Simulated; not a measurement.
# Hf4Pd12, r2SCAN: a self-consistent calculation at fixed positions

Program: an electronic-structure code (development build), plane waves with its own PAW datasets. The cell is a known structure type with other elements put in, at an estimated volume. It was generated, and needn't be a real material.

## Input

Lengths are in Å, energies in eV and positions fractional. Keys for the starting density, mixing and convergence are left out.

```yaml
crystal:
  lattice:
    - [2.809517, 4.866222, 0.0]
    - [-2.809517, 4.866222, 0.0]
    - [0.0, 0.0, 9.246577]
  atoms:
    - { symbol: Hf, position: [0.0, 0.0, 0.0] }
    - { symbol: Hf, position: [0.0, 0.0, 0.5] }
    - { symbol: Hf, position: [0.3333, 0.3334, 0.25] }
    - { symbol: Hf, position: [0.6666, 0.6667, 0.75] }
    - { symbol: Pd, position: [0.833, 0.833, 0.25] }
    - { symbol: Pd, position: [0.167, 0.666, 0.75] }
    - { symbol: Pd, position: [0.334, 0.833, 0.25] }
    - { symbol: Pd, position: [0.167, 0.167, 0.75] }
    - { symbol: Pd, position: [0.833, 0.334, 0.25] }
    - { symbol: Pd, position: [0.666, 0.167, 0.75] }
    - { symbol: Pd, position: [0.5, 0.5, 0.0] }
    - { symbol: Pd, position: [0.5, 0.0, 0.5] }
    - { symbol: Pd, position: [0.0, 0.5, 0.0] }
    - { symbol: Pd, position: [0.5, 0.5, 0.5] }
    - { symbol: Pd, position: [0.5, 0.0, 0.0] }
    - { symbol: Pd, position: [0.0, 0.5, 0.5] }
kpoints:
  mp_grid: { grid: [4, 4, 2], shift: [0.0, 0.0, 0.5] }
magnetization:
  spin_polarized: false
scf:
  occupations: { method: methfessel_paxton, width: 0.0701 }
  lower_state_search: "off"
hamiltonian:
  pseudopotentials: { kind: paw }
  xc: r2scan
basis:
  ecutwfc: 500
```

## Result

- Free energy: -146775.3596 eV per cell, -9173.4600 eV per atom (its zero depends on the PAW datasets)
- Energy extrapolated to zero smearing: -146775.3581 eV per cell
- Valence electrons: 320
- k-points at the start of the run: 7
- Spin: not polarised

Electrons near each atom are the smooth valence density's integral over a sphere (radii in Å: Hf 1.40, Pd 1.40). The spheres may overlap, only waves up to 11 Å⁻¹ are summed, and the values aren't ionic charges.

| Atom | Electrons |
|---|---|
| Hf 1 | 23.95 |
| Hf 2 | 23.95 |
| Hf 3 | 23.96 |
| Hf 4 | 23.96 |
| Pd 5 | 17.51 |
| Pd 6 | 17.51 |
| Pd 7 | 17.51 |
| Pd 8 | 17.51 |
| Pd 9 | 17.51 |
| Pd 10 | 17.51 |
| Pd 11 | 17.51 |
| Pd 12 | 17.51 |
| Pd 13 | 17.51 |
| Pd 14 | 17.51 |
| Pd 15 | 17.51 |
| Pd 16 | 17.51 |

Long-wave Fourier components of the smooth valence density, as its integral over the cell times exp(-iG·r), in electrons:

| h k l | d, Å | Re | Im |
|---|---|---|---|
| 0 1 0 | 4.866 | 6.49 | 0.01 |
| 1 0 0 | 4.866 | 6.49 | -0.01 |
| 1 1 0 | 4.866 | 6.51 | 0.00 |
| 0 1 1 | 4.306 | -11.0 | 0.01 |
| 0 1 -1 | 4.306 | 11.0 | -0.01 |
| 1 0 1 | 4.306 | -11.0 | -0.01 |
| 1 0 -1 | 4.306 | 11.0 | 0.01 |
| 1 1 1 | 4.306 | 11.0 | 0.00 |
| 1 1 -1 | 4.306 | -11.0 | 0.00 |
| 0 1 2 | 3.352 | 17.7 | -0.01 |
| 0 1 -2 | 3.352 | 17.7 | -0.01 |
| 1 0 2 | 3.352 | 17.7 | 0.01 |
| 1 0 -2 | 3.352 | 17.7 | 0.01 |
| 1 1 2 | 3.352 | 17.7 | 0.00 |

This state isn't known to be the ground state.
